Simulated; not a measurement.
# In2Fe2O6, r2SCAN +U: a self-consistent calculation at fixed positions

Program: an electronic-structure code (development build), plane waves with its own PAW datasets. The cell is a slab in vacuum. It was generated, and needn't be a real material.

## Input

Lengths are in Å, energies in eV and positions fractional. Keys for the starting density, mixing and convergence are left out.

```yaml
crystal:
  lattice:
    - [3.256471, 0.0, 0.0]
    - [0.055913, 11.954179, 0.0]
    - [0.0, 0.0, 13.28713]
  atoms:
    - { symbol: In, position: [0.893375, 0.013233, 0.031487] }
    - { symbol: In, position: [0.896577, 0.499681, 0.033739] }
    - { symbol: Fe, position: [0.959375, 0.249267, 0.174307] }
    - { symbol: Fe, position: [0.407512, 0.758346, 0.116522] }
    - { symbol: O, position: [0.928536, 0.084238, 0.17588] }
    - { symbol: O, position: [0.480943, 0.579849, 0.103194] }
    - { symbol: O, position: [0.956523, 0.406365, 0.176444] }
    - { symbol: O, position: [0.406694, 0.911481, 0.102362] }
    - { symbol: O, position: [0.936029, 0.256617, 0.047183] }
    - { symbol: O, position: [0.913371, 0.74289, 0.051245] }
kpoints:
  mp_grid: { grid: [6, 2, 1], shift: [0.5, 0.0, 0.0] }
magnetization:
  spin_polarized: false
scf:
  occupations: { method: methfessel_paxton, width: 0.0995 }
  lower_state_search: "off"
hamiltonian:
  pseudopotentials: { kind: paw }
  xc: r2scan
  hubbard:
    projectors: all-electron-ortho-atomic
    sites: [{ species: Fe, l: d, u_eff: 6.71 }]
basis:
  ecutwfc: 500
```

## Result

- Free energy: -23582.7816 eV per cell, -2358.2782 eV per atom (its zero depends on the PAW datasets)
- Energy extrapolated to zero smearing: -23582.7811 eV per cell
- Valence electrons: 94
- k-points at the start of the run: 6
- Spin: not polarised

Electrons near each atom are the smooth valence density's integral over a sphere (radii in Å: In 1.40, Fe 1.40, O 0.95). The spheres may overlap, only waves up to 11 Å⁻¹ are summed, and the values aren't ionic charges.

| Atom | Electrons |
|---|---|
| In 1 | 11.32 |
| In 2 | 11.54 |
| Fe 3 | 16.26 |
| Fe 4 | 16.21 |
| O 5 | 5.49 |
| O 6 | 5.62 |
| O 7 | 5.48 |
| O 8 | 5.61 |
| O 9 | 5.54 |
| O 10 | 5.61 |

Eigenvalues of the Hubbard occupation matrices (for one spin):

- Fe 3 3d: 0.13 0.32 0.78 0.96 0.97
- Fe 4 3d: 0.10 0.21 0.92 0.96 0.98

Long-wave Fourier components of the smooth valence density, as its integral over the cell times exp(-iG·r), in electrons:

| h k l | d, Å | Re | Im |
|---|---|---|---|
| 0 0 1 | 13.287 | 69.3 | -51.0 |
| 0 1 0 | 11.954 | 0.37 | -1.35 |
| 0 1 1 | 8.887 | -5.25 | 4.88 |
| 0 1 -1 | 8.887 | 5.54 | 5.48 |
| 0 0 2 | 6.644 | 19.3 | -62.4 |
| 0 2 0 | 5.977 | -7.65 | 0.18 |
| 0 1 2 | 5.807 | 2.69 | 13.7 |
| 0 1 -2 | 5.807 | -3.34 | 14.1 |
| 0 2 1 | 5.451 | 0.23 | 12.5 |
| 0 2 -1 | 5.451 | -1.61 | -13.1 |
| 0 2 2 | 4.443 | 14.4 | 12.3 |
| 0 2 -2 | 4.443 | 12.3 | -14.9 |
| 0 0 3 | 4.429 | -12.9 | -36.7 |
| 0 1 3 | 4.153 | 17.4 | 8.28 |

This state isn't known to be the ground state.
